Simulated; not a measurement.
# Si6Zr3Cu4, PBE: a self-consistent calculation at fixed positions

Program: an electronic-structure code (development build), plane waves with its own PAW datasets. The cell matches entry 1541817 of the Crystallography Open Database, at 1.046 times its volume per atom.

## Input

Lengths are in Å, energies in eV and positions fractional. Keys for the starting density, mixing and convergence are left out.

```yaml
crystal:
  lattice:
    - [0.0, 3.794038, 0.0]
    - [3.794038, 0.0, 0.0]
    - [1.897019, 1.897019, -14.323051]
  atoms:
    - { symbol: Si, position: [0.854, 0.854, 0.292] }
    - { symbol: Si, position: [0.146, 0.146, 0.708] }
    - { symbol: Zr, position: [0.0, 0.0, 0.0] }
    - { symbol: Si, position: [0.75, 0.25, 0.5] }
    - { symbol: Si, position: [0.25, 0.75, 0.5] }
    - { symbol: Si, position: [0.4594, 0.4594, 0.0812] }
    - { symbol: Si, position: [0.5406, 0.5406, 0.9188] }
    - { symbol: Cu, position: [0.5902, 0.0902, 0.8196] }
    - { symbol: Cu, position: [0.0902, 0.5902, 0.8196] }
    - { symbol: Cu, position: [0.4098, 0.9098, 0.1804] }
    - { symbol: Cu, position: [0.9098, 0.4098, 0.1804] }
    - { symbol: Zr, position: [0.3256, 0.3256, 0.3488] }
    - { symbol: Zr, position: [0.6744, 0.6744, 0.6512] }
kpoints:
  mp_grid: { grid: [5, 5, 2], shift: [0.0, 0.0, 0.5] }
magnetization:
  spin_polarized: false
scf:
  occupations: { method: fermi_dirac }
  lower_state_search: "off"
hamiltonian:
  pseudopotentials: { kind: paw }
  xc: pbe
basis:
  ecutwfc: 420
```

## Result

- Free energy: -42873.8603 eV per cell, -3297.9893 eV per atom (its zero depends on the PAW datasets)
- Energy extrapolated to zero smearing: -42873.8088 eV per cell
- Valence electrons: 136
- k-points at the start of the run: 15
- Spin: not polarised

Electrons near each atom are the smooth valence density's integral over a sphere (radii in Å: Si 1.40, Zr 1.40, Cu 1.40). The spheres may overlap, only waves up to 11 Å⁻¹ are summed, and the values aren't ionic charges.

| Atom | Electrons |
|---|---|
| Si 1 | 3.50 |
| Si 2 | 3.50 |
| Zr 3 | 9.96 |
| Si 4 | 3.33 |
| Si 5 | 3.33 |
| Si 6 | 3.68 |
| Si 7 | 3.68 |
| Cu 8 | 18.89 |
| Cu 9 | 18.89 |
| Cu 10 | 18.89 |
| Cu 11 | 18.89 |
| Zr 12 | 10.09 |
| Zr 13 | 10.09 |

Long-wave Fourier components of the smooth valence density, as its integral over the cell times exp(-iG·r), in electrons:

| h k l | d, Å | Re | Im |
|---|---|---|---|
| 0 0 1 | 14.323 | 26.9 | 0.00 |
| 0 0 2 | 7.162 | -38.3 | 0.00 |
| 0 0 3 | 4.774 | -40.9 | 0.00 |
| 0 1 0 | 3.761 | -0.67 | 0.00 |
| 0 1 1 | 3.761 | -0.67 | 0.00 |
| 1 0 0 | 3.761 | -0.67 | 0.00 |
| 1 0 1 | 3.761 | -0.67 | 0.00 |
| 0 0 4 | 3.581 | -12.0 | 0.00 |
| 0 1 2 | 3.526 | 15.6 | 0.00 |
| 0 1 -1 | 3.526 | 15.6 | 0.00 |
| 1 0 2 | 3.526 | 15.6 | 0.00 |
| 1 0 -1 | 3.526 | 15.6 | 0.00 |
| 0 1 3 | 3.163 | -3.53 | 0.00 |
| 0 1 -2 | 3.163 | -3.53 | 0.00 |

This state isn't known to be the ground state.
